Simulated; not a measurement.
# Al2B2O6, r2SCAN: a self-consistent calculation at fixed positions

Program: an electronic-structure code (development build), plane waves with its own PAW datasets. The cell matches entry 9011184 of the Crystallography Open Database, at 0.973 times its volume per atom.

## Input

Lengths are in Å, energies in eV and positions fractional. Keys for the starting density, mixing and convergence are left out.

```yaml
crystal:
  lattice:
    - [2.2112745, 1.27668185, 4.53932974]
    - [-2.2112745, 1.27668185, 4.53932974]
    - [0.0, -2.55336369, 4.53932974]
  atoms:
    - { symbol: Al, position: [0.0, 0.0, 0.0] }
    - { symbol: Al, position: [0.5, 0.5, 0.5] }
    - { symbol: B, position: [0.25, 0.25, 0.25] }
    - { symbol: B, position: [0.75, 0.75, 0.75] }
    - { symbol: O, position: [0.94098, 0.55902, 0.25] }
    - { symbol: O, position: [0.25, 0.94098, 0.55902] }
    - { symbol: O, position: [0.55902, 0.25, 0.94098] }
    - { symbol: O, position: [0.05902, 0.44098, 0.75] }
    - { symbol: O, position: [0.75, 0.05902, 0.44098] }
    - { symbol: O, position: [0.44098, 0.75, 0.05902] }
kpoints:
  mp_grid: { grid: [5, 5, 5], shift: [0.5, 0.5, 0.5] }
magnetization:
  spin_polarized: false
scf:
  occupations: { method: methfessel_paxton, width: 0.0185 }
  lower_state_search: "off"
hamiltonian:
  pseudopotentials: { kind: paw }
  xc: r2scan
basis:
  ecutwfc: 500
```

## Result

- Free energy: -4819.3414 eV per cell, -481.9341 eV per atom (its zero depends on the PAW datasets)
- Energy extrapolated to zero smearing: -4819.3414 eV per cell
- Valence electrons: 48
- k-points at the start of the run: 19
- Spin: not polarised

Electrons near each atom are the smooth valence density's integral over a sphere (radii in Å: Al 1.40, B 1.15, O 0.95). The spheres may overlap, only waves up to 11 Å⁻¹ are summed, and the values aren't ionic charges.

| Atom | Electrons |
|---|---|
| Al 1 | 3.74 |
| Al 2 | 3.74 |
| B 3 | 5.47 |
| B 4 | 5.47 |
| O 5 | 6.05 |
| O 6 | 6.05 |
| O 7 | 6.05 |
| O 8 | 6.05 |
| O 9 | 6.05 |
| O 10 | 6.05 |

Long-wave Fourier components of the smooth valence density, as its integral over the cell times exp(-iG·r), in electrons:

| h k l | d, Å | Re | Im |
|---|---|---|---|
| 1 1 0 | 3.338 | -4.06 | 0.00 |
| 0 1 1 | 3.338 | -4.06 | 0.00 |
| 1 0 1 | 3.338 | -4.06 | 0.00 |
| 1 2 1 | 2.545 | 4.22 | 0.00 |
| 2 1 1 | 2.545 | 4.22 | 0.00 |
| 1 1 2 | 2.545 | 4.22 | 0.00 |
| 2 2 2 | 2.270 | -23.2 | 0.00 |
| 0 1 -1 | 2.211 | -9.14 | 0.00 |
| 1 0 -1 | 2.211 | -9.14 | 0.00 |
| 1 -1 0 | 2.211 | -9.14 | 0.00 |
| 1 2 0 | 1.988 | 15.7 | 0.00 |
| 2 1 0 | 1.988 | -15.7 | 0.00 |
| 0 1 2 | 1.988 | 15.7 | 0.00 |
| 0 2 1 | 1.988 | -15.7 | 0.00 |

This state isn't known to be the ground state.
